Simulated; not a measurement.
# La2S2Br2, PBE with spin-orbit coupling: a self-consistent calculation at fixed positions

Program: an electronic-structure code (development build), plane waves with its own PAW datasets. The cell is a known structure type with other elements put in, at an estimated volume. It was generated, and needn't be a real material.

## Input

Lengths are in Å, energies in eV and positions fractional. Keys for the starting density, mixing and convergence are left out.

```yaml
crystal:
  lattice:
    - [4.430321, 0.0, 0.0]
    - [0.0, 4.430321, 0.0]
    - [0.0, 0.0, 7.865557]
  atoms:
    - { symbol: La, position: [0.0, 0.5, 0.164] }
    - { symbol: La, position: [0.5, 0.0, 0.836] }
    - { symbol: S, position: [0.0, 0.0, 0.0] }
    - { symbol: S, position: [0.5, 0.5, 0.0] }
    - { symbol: Br, position: [0.0, 0.5, 0.635] }
    - { symbol: Br, position: [0.5, 0.0, 0.365] }
kpoints:
  mp_grid: { grid: [4, 4, 3], shift: [0.0, 0.0, 0.5] }
magnetization:
  noncollinear: true
  spin_orbit: true
scf:
  occupations: { method: fermi_dirac }
hamiltonian:
  pseudopotentials: { kind: paw_fr }
  xc: pbe
basis:
  ecutwfc: 420
```

## Result

- Free energy: -19892.2723 eV per cell, -3315.3787 eV per atom (its zero depends on the PAW datasets)
- Energy extrapolated to zero smearing: -19892.2723 eV per cell
- Valence electrons: 48
- k-points at the start of the run: 12
- Spin: spinor wavefunctions, with every site's spin moment under 0.01 μB

Electrons near each atom are the smooth valence density's integral over a sphere (radii in Å: La 1.40, S 1.32, Br 1.40). The spheres may overlap, only waves up to 11 Å⁻¹ are summed, and the values aren't ionic charges.

| Atom | Electrons |
|---|---|
| La 1 | 8.44 |
| La 2 | 8.44 |
| S 3 | 5.78 |
| S 4 | 5.78 |
| Br 5 | 6.06 |
| Br 6 | 6.06 |

Long-wave Fourier components of the smooth valence density, as its integral over the cell times exp(-iG·r), in electrons:

| h k l | d, Å | Re | Im |
|---|---|---|---|
| 0 0 1 | 7.866 | 12.0 | 0.00 |
| 0 0 2 | 3.933 | 1.29 | 0.00 |
| 0 1 1 | 3.860 | 0.00 | 3.47 |
| 0 1 -1 | 3.860 | 0.00 | -3.47 |
| 1 0 1 | 3.860 | 0.00 | -3.47 |
| 1 0 -1 | 3.860 | 0.00 | 3.47 |
| 1 1 0 | 3.133 | -8.99 | 0.00 |
| 1 -1 0 | 3.133 | -8.99 | 0.00 |
| 0 1 2 | 2.941 | 0.00 | 12.5 |
| 0 1 -2 | 2.941 | 0.00 | -12.5 |
| 1 0 2 | 2.941 | 0.00 | -12.5 |
| 1 0 -2 | 2.941 | 0.00 | 12.5 |
| 1 1 1 | 2.910 | 4.78 | 0.00 |
| 1 1 -1 | 2.910 | 4.78 | 0.00 |

This state isn't known to be the ground state.
